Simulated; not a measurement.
# Cu2C2O6, r2SCAN: a self-consistent calculation at fixed positions

Program: an electronic-structure code (development build), plane waves with its own PAW datasets. The cell is a known structure type with other elements put in, at an estimated volume. It was generated, and needn't be a real material.

## Input

Lengths are in Å, energies in eV and positions fractional. Keys for the starting density, mixing and convergence are left out.

```yaml
crystal:
  lattice:
    - [4.52528023, 0.0, 0.0]
    - [-2.26264061, 3.91901345, 0.0]
    - [-2.26264061, 1.30633815, 4.43615667]
  atoms:
    - { symbol: Cu, position: [0.0, 0.0, 0.0] }
    - { symbol: Cu, position: [0.5, 0.5, 0.5] }
    - { symbol: C, position: [0.25, 0.75, 0.75] }
    - { symbol: C, position: [0.75, 0.25, 0.25] }
    - { symbol: O, position: [0.5311, 0.75, 0.75] }
    - { symbol: O, position: [0.25, 0.0311, 0.75] }
    - { symbol: O, position: [0.9689, 0.4689, 0.75] }
    - { symbol: O, position: [0.4689, 0.25, 0.25] }
    - { symbol: O, position: [0.75, 0.9689, 0.25] }
    - { symbol: O, position: [0.0311, 0.5311, 0.25] }
kpoints:
  mp_grid: { grid: [5, 5, 4], shift: [0.0, 0.0, 0.0] }
magnetization:
  spin_polarized: false
scf:
  occupations: { method: fermi_dirac }
  lower_state_search: "off"
hamiltonian:
  pseudopotentials: { kind: paw }
  xc: r2scan
basis:
  ecutwfc: 500
```

## Result

- Free energy: -17171.6556 eV per cell, -1717.1656 eV per atom (its zero depends on the PAW datasets)
- Energy extrapolated to zero smearing: -17171.5568 eV per cell
- Valence electrons: 82
- k-points at the start of the run: 33
- Spin: not polarised

Electrons near each atom are the smooth valence density's integral over a sphere (radii in Å: Cu 1.40, C 1.06, O 0.95). The spheres may overlap, only waves up to 11 Å⁻¹ are summed, and the values aren't ionic charges.

| Atom | Electrons |
|---|---|
| Cu 1 | 19.23 |
| Cu 2 | 19.23 |
| C 3 | 6.16 |
| C 4 | 6.16 |
| O 5 | 6.06 |
| O 6 | 6.06 |
| O 7 | 6.06 |
| O 8 | 6.06 |
| O 9 | 6.06 |
| O 10 | 6.06 |

Long-wave Fourier components of the smooth valence density, as the integral over the cell of the density times exp(-iG·r), in electrons:

| h k l | d, Å | Re | Im |
|---|---|---|---|
| 0 1 1 | 3.377 | 20.0 | 0.00 |
| 1 0 -1 | 3.377 | 20.0 | 0.00 |
| 1 -1 0 | 3.377 | 20.0 | 0.00 |
| 0 1 -1 | 2.536 | 34.7 | 0.00 |
| 1 0 1 | 2.536 | 34.7 | 0.00 |
| 1 -1 -2 | 2.536 | 34.7 | 0.00 |
| 1 1 0 | 2.263 | 18.3 | 0.00 |
| 1 -2 -1 | 2.263 | 18.3 | 0.00 |
| 2 -1 -1 | 2.263 | 18.3 | 0.00 |
| 0 0 2 | 2.218 | 1.14 | 0.00 |
| 1 1 1 | 2.016 | 14.5 | 0.00 |
| 1 1 -1 | 2.016 | -14.5 | 0.00 |
| 1 -2 0 | 2.016 | 14.5 | 0.00 |
| 1 -2 -2 | 2.016 | -14.5 | 0.00 |

This state isn't known to be the ground state.
